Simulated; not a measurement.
# S4GeHgCu2, PBE: a self-consistent calculation at fixed positions

Program: an electronic-structure code (development build), plane waves with its own PAW datasets. The cell is a slab in vacuum. It was generated, and needn't be a real material.

## Input

Lengths are in Å, energies in eV and positions fractional. Keys for the starting density, mixing and convergence are left out.

```yaml
crystal:
  lattice:
    - [10.121077, 0.0, 0.0]
    - [1.514424, -5.267848, 0.0]
    - [0.0, 0.0, 14.861312]
  atoms:
    - { symbol: S, position: [0.152463, 0.182705, 0.166155] }
    - { symbol: S, position: [0.522454, 0.000677, 0.108037] }
    - { symbol: S, position: [0.896339, 0.779107, 0.06394] }
    - { symbol: S, position: [0.300606, 0.579384, 0.007562] }
    - { symbol: Ge, position: [0.327297, 0.330941, 0.13631] }
    - { symbol: Hg, position: [0.084941, 0.957858, 0.036879] }
    - { symbol: Cu, position: [0.710551, 0.119518, 0.085081] }
    - { symbol: Cu, position: [0.947752, 0.518538, 0.187625] }
kpoints:
  mp_grid: { grid: [2, 4, 1], shift: [0.5, 0.0, 0.0] }
magnetization:
  spin_polarized: false
scf:
  occupations: { method: fermi_dirac }
  lower_state_search: "off"
hamiltonian:
  pseudopotentials: { kind: paw }
  xc: pbe
basis:
  ecutwfc: 420
```

## Result

- Free energy: -34964.3701 eV per cell, -4370.5463 eV per atom (its zero depends on the PAW datasets)
- Energy extrapolated to zero smearing: -34964.3153 eV per cell
- Valence electrons: 96
- k-points at the start of the run: 4
- Spin: not polarised

Electrons near each atom are the smooth valence density's integral over a sphere (radii in Å: S 1.32, Ge 1.40, Hg 1.40, Cu 1.40). The spheres may overlap, only waves up to 11 Å⁻¹ are summed, and the values aren't ionic charges.

| Atom | Electrons |
|---|---|
| S 1 | 5.37 |
| S 2 | 5.21 |
| S 3 | 5.31 |
| S 4 | 5.14 |
| Ge 5 | 12.97 |
| Hg 6 | 18.58 |
| Cu 7 | 18.38 |
| Cu 8 | 18.22 |

Long-wave Fourier components of the smooth valence density, as its integral over the cell times exp(-iG·r), in electrons:

| h k l | d, Å | Re | Im |
|---|---|---|---|
| 0 0 1 | 14.861 | 69.9 | -52.8 |
| 1 0 0 | 9.727 | 23.2 | -3.37 |
| 1 0 1 | 8.139 | 15.1 | -16.7 |
| 1 0 -1 | 8.139 | 12.7 | 10.5 |
| 0 0 2 | 7.431 | 18.0 | -63.4 |
| 1 0 2 | 5.905 | 2.21 | -12.0 |
| 1 0 -2 | 5.905 | -3.81 | 6.70 |
| 1 1 0 | 5.284 | -4.63 | 21.2 |
| 0 1 0 | 5.268 | 9.33 | -13.1 |
| 1 1 1 | 4.978 | 18.2 | 36.8 |
| 1 1 -1 | 4.978 | -0.93 | 1.35 |
| 0 1 1 | 4.965 | 4.64 | -2.31 |
| 0 1 -1 | 4.965 | 29.7 | -12.7 |
| 0 0 3 | 4.954 | -13.9 | -36.2 |

This state isn't known to be the ground state.
